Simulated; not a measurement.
# S8Tl6Ta2, r2SCAN: a self-consistent calculation at fixed positions

Program: an electronic-structure code (development build), plane waves with its own PAW datasets. The cell is a slab in vacuum. It was generated, and needn't be a real material.

## Input

Lengths are in Å, energies in eV and positions fractional. Keys for the starting density, mixing and convergence are left out.

```yaml
crystal:
  lattice:
    - [6.77783, 0.0, 0.0]
    - [2.389329, 6.173246, 0.0]
    - [0.0, 0.0, 26.50491894]
  atoms:
    - { symbol: S, position: [0.821203, 0.534282, 0.45706235] }
    - { symbol: S, position: [0.323163, 0.031209, 0.66391801] }
    - { symbol: S, position: [0.271792, 0.746244, 0.38528572] }
    - { symbol: S, position: [0.793523, 0.208346, 0.59550981] }
    - { symbol: S, position: [0.458642, 0.217626, 0.45735622] }
    - { symbol: S, position: [0.976257, 0.681888, 0.67328751] }
    - { symbol: S, position: [0.768162, 0.23285, 0.32310259] }
    - { symbol: S, position: [0.277466, 0.729021, 0.53981069] }
    - { symbol: Tl, position: [0.687934, 0.816557, 0.34814487] }
    - { symbol: Tl, position: [0.216624, 0.301416, 0.56413539] }
    - { symbol: Tl, position: [0.157636, 0.312642, 0.35603897] }
    - { symbol: Tl, position: [0.728697, 0.769751, 0.56454695] }
    - { symbol: Tl, position: [0.937324, 0.045223, 0.45123973] }
    - { symbol: Tl, position: [0.495473, 0.531352, 0.67689741] }
    - { symbol: Ta, position: [0.445376, 0.560161, 0.4580624] }
    - { symbol: Ta, position: [0.986424, 0.999584, 0.67034278] }
kpoints:
  mp_grid: { grid: [3, 3, 1], shift: [0.0, 0.5, 0.0] }
magnetization:
  spin_polarized: false
scf:
  occupations: { method: fermi_dirac }
hamiltonian:
  pseudopotentials: { kind: paw }
  xc: r2scan
basis:
  ecutwfc: 500
```

## Result

- Free energy: -95892.4905 eV per cell, -5993.2807 eV per atom (its zero depends on the PAW datasets)
- Energy extrapolated to zero smearing: -95892.3417 eV per cell
- Valence electrons: 152
- k-points at the start of the run: 5
- Spin: not polarised

Electrons near each atom are the smooth valence density's integral over a sphere (radii in Å: S 1.32, Tl 1.40, Ta 1.40). The spheres may overlap, only waves up to 11 Å⁻¹ are summed, and the values aren't ionic charges.

| Atom | Electrons |
|---|---|
| S 1 | 5.22 |
| S 2 | 5.26 |
| S 3 | 5.30 |
| S 4 | 5.20 |
| S 5 | 5.39 |
| S 6 | 5.48 |
| S 7 | 5.00 |
| S 8 | 5.21 |
| Tl 9 | 11.11 |
| Tl 10 | 11.14 |
| Tl 11 | 11.12 |
| Tl 12 | 11.14 |
| Tl 13 | 11.17 |
| Tl 14 | 11.12 |
| Ta 15 | 11.12 |
| Ta 16 | 11.20 |

Long-wave Fourier components of the smooth valence density, as its integral over the cell times exp(-iG·r), in electrons:

| h k l | d, Å | Re | Im |
|---|---|---|---|
| 0 0 1 | 26.505 | -111 | 7.78 |
| 0 0 2 | 13.252 | 25.2 | -2.88 |
| 0 0 3 | 8.835 | 30.8 | -9.45 |
| 0 0 4 | 6.626 | -25.1 | 12.9 |
| 1 0 0 | 6.321 | 2.89 | 1.75 |
| 0 1 0 | 6.173 | -1.28 | 3.16 |
| 1 0 1 | 6.149 | 3.89 | 1.86 |
| 1 0 -1 | 6.149 | -5.58 | -1.80 |
| 0 1 1 | 6.012 | -3.11 | -0.32 |
| 0 1 -1 | 6.012 | 8.59 | -3.75 |
| 1 0 2 | 5.705 | -6.20 | -5.54 |
| 1 0 -2 | 5.705 | -1.01 | -0.14 |
| 0 1 2 | 5.596 | -1.94 | -3.11 |
| 0 1 -2 | 5.596 | -9.82 | 2.91 |

This state isn't known to be the ground state.
